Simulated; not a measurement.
# K2F6RhNa, PBE: a self-consistent calculation at fixed positions

Program: an electronic-structure code (development build), plane waves with its own PAW datasets. The cell is a slab in vacuum. It was generated, and needn't be a real material.

## Input

Lengths are in Å, energies in eV and positions fractional. Keys for the starting density, mixing and convergence are left out.

```yaml
crystal:
  lattice:
    - [5.853979, 0.0, 0.0]
    - [2.877869, -4.977237, 0.0]
    - [0.0, 0.0, 12.89309]
  atoms:
    - { symbol: K, position: [0.28342, 0.329192, 0.030048] }
    - { symbol: K, position: [0.916844, 0.004897, 0.237199] }
    - { symbol: F, position: [0.837406, 0.23566, 0.039304] }
    - { symbol: F, position: [0.460202, 0.456894, 0.228886] }
    - { symbol: F, position: [0.472465, 0.975254, 0.24594] }
    - { symbol: F, position: [0.795117, 0.798092, 0.037762] }
    - { symbol: F, position: [0.271894, 0.794213, 0.044398] }
    - { symbol: F, position: [0.019532, 0.485853, 0.234304] }
    - { symbol: Rh, position: [0.280316, 0.355541, 0.314935] }
    - { symbol: Na, position: [0.608871, 0.650792, 0.138922] }
kpoints:
  mp_grid: { grid: [4, 4, 1], shift: [0.0, 0.0, 0.0] }
magnetization:
  spin_polarized: false
scf:
  occupations: { method: fermi_dirac }
  lower_state_search: "off"
hamiltonian:
  pseudopotentials: { kind: paw }
  xc: pbe
basis:
  ecutwfc: 420
```

## Result

- Free energy: -15812.6827 eV per cell, -1581.2683 eV per atom (its zero depends on the PAW datasets)
- Energy extrapolated to zero smearing: -15812.5180 eV per cell
- Valence electrons: 86
- k-points at the start of the run: 10
- Spin: not polarised

Electrons near each atom are the smooth valence density's integral over a sphere (radii in Å: K 1.40, F 0.96, Rh 1.40, Na 1.40). The spheres may overlap, only waves up to 11 Å⁻¹ are summed, and the values aren't ionic charges.

| Atom | Electrons |
|---|---|
| K 1 | 7.80 |
| K 2 | 7.82 |
| F 3 | 6.53 |
| F 4 | 6.77 |
| F 5 | 6.66 |
| F 6 | 6.56 |
| F 7 | 6.57 |
| F 8 | 6.87 |
| Rh 9 | 17.07 |
| Na 10 | 8.70 |

Long-wave Fourier components of the smooth valence density, as its integral over the cell times exp(-iG·r), in electrons:

| h k l | d, Å | Re | Im |
|---|---|---|---|
| 0 0 1 | 12.893 | 30.6 | -57.8 |
| 0 0 2 | 6.447 | -14.0 | -14.5 |
| 1 0 0 | 5.068 | -6.13 | -10.3 |
| 1 1 0 | 5.024 | -9.39 | 9.95 |
| 0 1 0 | 4.977 | -11.4 | -5.98 |
| 1 0 1 | 4.716 | -8.80 | 13.9 |
| 1 0 -1 | 4.716 | 9.16 | 0.60 |
| 1 1 1 | 4.681 | 13.1 | 2.93 |
| 1 1 -1 | 4.681 | -3.50 | -14.7 |
| 0 1 1 | 4.643 | -5.18 | 17.9 |
| 0 1 -1 | 4.643 | 6.78 | -2.09 |
| 0 0 3 | 4.298 | 18.9 | 8.51 |
| 1 0 2 | 3.984 | 19.0 | 9.25 |
| 1 0 -2 | 3.984 | -7.58 | 4.75 |

This state isn't known to be the ground state.
